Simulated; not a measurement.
# Ce2Si2O7, PBE: a self-consistent calculation at fixed positions

Program: an electronic-structure code (development build), plane waves with its own PAW datasets. The cell is a crystal's, with a point defect. It was generated, and needn't be a real material.

## Input

Lengths are in Å, energies in eV and positions fractional. Keys for the starting density, mixing and convergence are left out.

```yaml
crystal:
  lattice:
    - [-3.531997, 3.407656, 3.266778]
    - [3.306537, -3.495363, 3.112103]
    - [3.63517, 3.598536, -3.365261]
  atoms:
    - { symbol: Ce, position: [0.884327, 0.111683, 0.74458] }
    - { symbol: Ce, position: [0.114866, 0.869914, 0.230178] }
    - { symbol: Si, position: [0.414285, 0.657316, 0.792958] }
    - { symbol: Si, position: [0.593574, 0.388407, 0.246666] }
    - { symbol: O, position: [0.300069, 0.191952, 0.076488] }
    - { symbol: O, position: [0.192166, 0.596097, 0.909501] }
    - { symbol: O, position: [0.212483, 0.258513, 0.596447] }
    - { symbol: O, position: [0.724562, 0.799786, 0.919591] }
    - { symbol: O, position: [0.818472, 0.721035, 0.421615] }
    - { symbol: O, position: [0.356475, 0.801377, 0.576467] }
    - { symbol: O, position: [0.830646, 0.381943, 0.098518] }
kpoints:
  mp_grid: { grid: [4, 4, 4], shift: [0.5, 0.0, 0.0] }
magnetization:
  spin_polarized: false
scf:
  occupations: { method: fermi_dirac }
  lower_state_search: "off"
hamiltonian:
  pseudopotentials: { kind: paw }
  xc: pbe
basis:
  ecutwfc: 420
```

## Result

- Free energy: -18404.8407 eV per cell, -1673.1673 eV per atom (its zero depends on the PAW datasets)
- Energy extrapolated to zero smearing: -18404.7092 eV per cell
- Valence electrons: 74
- k-points at the start of the run: 32
- Spin: not polarised

Electrons near each atom are the smooth valence density's integral over a sphere (radii in Å: Ce 1.40, Si 1.40, O 0.95). The spheres may overlap, only waves up to 11 Å⁻¹ are summed, and the values aren't ionic charges.

| Atom | Electrons |
|---|---|
| Ce 1 | 9.39 |
| Ce 2 | 9.41 |
| Si 3 | 6.87 |
| Si 4 | 7.19 |
| O 5 | 6.04 |
| O 6 | 5.83 |
| O 7 | 5.73 |
| O 8 | 6.01 |
| O 9 | 5.92 |
| O 10 | 5.70 |
| O 11 | 5.67 |

Long-wave Fourier components of the smooth valence density, as its integral over the cell times exp(-iG·r), in electrons:

| h k l | d, Å | Re | Im |
|---|---|---|---|
| 0 0 1 | 4.995 | 5.79 | 2.93 |
| 1 0 -1 | 4.862 | 1.68 | 4.54 |
| 1 -1 0 | 4.856 | 5.94 | 0.62 |
| 0 1 -1 | 4.772 | -6.23 | -6.03 |
| 1 0 0 | 4.649 | 10.0 | -4.63 |
| 0 1 0 | 4.529 | 3.73 | 5.40 |
| 1 -1 1 | 3.501 | -25.1 | -0.52 |
| 1 -1 -1 | 3.463 | 18.3 | -0.28 |
| 1 1 -1 | 3.182 | 1.59 | 3.23 |
| 1 0 -2 | 2.905 | 5.42 | -3.36 |
| 0 1 -2 | 2.896 | 10.3 | 6.15 |
| 2 -1 -1 | 2.823 | -3.30 | -3.53 |
| 2 -1 0 | 2.789 | -0.69 | 2.26 |
| 1 1 -2 | 2.773 | -2.68 | 1.03 |

This state isn't known to be the ground state.
